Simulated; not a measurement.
# CdIn2Te4, PBE: a self-consistent calculation at fixed positions

Program: an electronic-structure code (development build), plane waves with its own PAW datasets. The cell is strained, with displaced atoms. It was generated, and needn't be a real material.

## Input

Lengths are in Å, energies in eV and positions fractional. Keys for the starting density, mixing and convergence are left out.

```yaml
crystal:
  lattice:
    - [-0.141534, 6.194866, 0.069724]
    - [6.382921, -0.141534, 0.10105]
    - [3.019717, 2.956993, -6.09555]
  atoms:
    - { symbol: Cd, position: [0.006164, 0.99625, 0.008316] }
    - { symbol: In, position: [0.508924, 0.509602, 0.987462] }
    - { symbol: In, position: [0.74227, 0.243569, 0.511907] }
    - { symbol: Te, position: [0.365506, 0.39669, 0.748534] }
    - { symbol: Te, position: [0.611482, 0.110928, 0.259508] }
    - { symbol: Te, position: [0.881698, 0.883281, 0.717861] }
    - { symbol: Te, position: [0.131372, 0.633767, 0.256348] }
kpoints:
  mp_grid: { grid: [3, 3, 3], shift: [0.0, 0.5, 0.5] }
magnetization:
  spin_polarized: false
scf:
  occupations: { method: fermi_dirac }
  lower_state_search: "off"
hamiltonian:
  pseudopotentials: { kind: paw }
  xc: pbe
basis:
  ecutwfc: 420
```

## Result

- Free energy: -47371.8409 eV per cell, -6767.4058 eV per atom (its zero depends on the PAW datasets)
- Energy extrapolated to zero smearing: -47371.8408 eV per cell
- Valence electrons: 110
- k-points at the start of the run: 14
- Spin: not polarised

Electrons near each atom are the smooth valence density's integral over a sphere (radii in Å: Cd 1.40, In 1.40, Te 1.40). The spheres may overlap, only waves up to 11 Å⁻¹ are summed, and the values aren't ionic charges.

| Atom | Electrons |
|---|---|
| Cd 1 | 18.80 |
| In 2 | 11.57 |
| In 3 | 11.57 |
| Te 4 | 14.23 |
| Te 5 | 14.18 |
| Te 6 | 14.22 |
| Te 7 | 14.16 |

Long-wave Fourier components of the smooth valence density, as its integral over the cell times exp(-iG·r), in electrons:

| h k l | d, Å | Re | Im |
|---|---|---|---|
| 0 0 1 | 6.177 | 13.6 | 0.48 |
| 0 1 0 | 5.743 | 7.86 | -7.43 |
| 0 1 1 | 5.591 | 5.68 | 6.11 |
| 1 0 0 | 5.587 | 6.07 | 8.41 |
| 1 0 1 | 5.482 | 4.70 | -12.4 |
| 1 -1 0 | 4.545 | 16.1 | 1.32 |
| 1 1 1 | 4.343 | 16.0 | -2.33 |
| 1 -1 1 | 3.672 | 28.9 | 41.9 |
| 1 -1 -1 | 3.650 | 33.7 | -43.5 |
| 1 1 0 | 3.620 | 33.3 | 42.8 |
| 0 1 -1 | 3.512 | 3.07 | 11.1 |
| 1 1 2 | 3.489 | 32.9 | -43.6 |
| 1 0 -1 | 3.466 | 6.15 | -9.87 |
| 0 1 2 | 3.409 | 8.27 | -13.8 |

This state isn't known to be the ground state.
